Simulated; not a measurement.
# Ga2B2O6Y2Ni4, PBE: a self-consistent calculation at fixed positions

Program: an electronic-structure code (development build), plane waves with its own PAW datasets. The cell is a stack of two films. It was generated, and needn't be a real material.

## Input

Lengths are in Å, energies in eV and positions fractional. Keys for the starting density, mixing and convergence are left out.

```yaml
crystal:
  lattice:
    - [4.81715, -0.039742, -0.074889]
    - [-2.370232, -4.488045, -0.050439]
    - [-0.132738, 0.161456, 8.067704]
  atoms:
    - { symbol: Ga, position: [0.422113, 0.719415, 0.372761] }
    - { symbol: Ga, position: [0.72517, 0.318733, 0.147229] }
    - { symbol: B, position: [0.352257, 0.610001, 0.049123] }
    - { symbol: B, position: [0.045596, 0.988152, 0.269324] }
    - { symbol: O, position: [0.707905, 0.644321, 0.050089] }
    - { symbol: O, position: [0.193283, 0.564469, 0.172751] }
    - { symbol: O, position: [0.653452, 0.454324, 0.353819] }
    - { symbol: O, position: [0.756581, 0.013549, 0.273838] }
    - { symbol: O, position: [0.212523, 0.080317, 0.125246] }
    - { symbol: O, position: [0.218931, 0.972391, 0.400649] }
    - { symbol: "Y", position: [0.117288, 0.535764, 0.608927] }
    - { symbol: "Y", position: [0.76422, 0.841774, 0.740446] }
    - { symbol: Ni, position: [0.766931, 0.313991, 0.903236] }
    - { symbol: Ni, position: [0.266616, 0.359105, 0.904861] }
    - { symbol: Ni, position: [0.264298, 0.863671, 0.914483] }
    - { symbol: Ni, position: [0.428446, 0.193928, 0.651469] }
kpoints:
  mp_grid: { grid: [4, 4, 3], shift: [0.5, 0.0, 0.5] }
magnetization:
  spin_polarized: false
scf:
  occupations: { method: fermi_dirac }
  lower_state_search: "off"
hamiltonian:
  pseudopotentials: { kind: paw }
  xc: pbe
basis:
  ecutwfc: 420
```

## Result

- Free energy: -42333.5712 eV per cell, -2645.8482 eV per atom (its zero depends on the PAW datasets)
- Energy extrapolated to zero smearing: -42333.4975 eV per cell
- Valence electrons: 162
- k-points at the start of the run: 24
- Spin: not polarised

Electrons near each atom are the smooth valence density's integral over a sphere (radii in Å: Ga 1.40, B 1.15, O 0.95, Y 1.40, Ni 1.38). The spheres may overlap, only waves up to 11 Å⁻¹ are summed, and the values aren't ionic charges.

| Atom | Electrons |
|---|---|
| Ga 1 | 13.15 |
| Ga 2 | 13.42 |
| B 3 | 5.44 |
| B 4 | 5.01 |
| O 5 | 5.72 |
| O 6 | 6.08 |
| O 7 | 5.63 |
| O 8 | 5.90 |
| O 9 | 5.85 |
| O 10 | 5.88 |
| Y 11 | 9.18 |
| Y 12 | 9.07 |
| Ni 13 | 18.27 |
| Ni 14 | 18.48 |
| Ni 15 | 18.05 |
| Ni 16 | 17.62 |

Long-wave Fourier components of the smooth valence density, as its integral over the cell times exp(-iG·r), in electrons:

| h k l | d, Å | Re | Im |
|---|---|---|---|
| 0 0 1 | 8.060 | 29.4 | 11.7 |
| 0 1 0 | 4.505 | -7.98 | -16.7 |
| 1 0 0 | 4.275 | -19.9 | -17.1 |
| 1 -1 0 | 4.219 | -16.9 | -15.0 |
| 0 0 2 | 4.030 | 0.76 | 18.9 |
| 0 1 -1 | 3.999 | -22.9 | -14.5 |
| 0 1 1 | 3.868 | 5.19 | -11.5 |
| 1 0 -1 | 3.851 | -3.66 | 3.74 |
| 1 -1 -1 | 3.752 | -17.5 | -4.34 |
| 1 -1 1 | 3.724 | 1.94 | -1.82 |
| 1 0 1 | 3.706 | 20.5 | -0.47 |
| 0 1 -2 | 3.064 | 3.35 | 1.99 |
| 1 0 -2 | 3.003 | -8.19 | -11.8 |
| 0 1 2 | 2.947 | -20.8 | 2.51 |

This state isn't known to be the ground state.
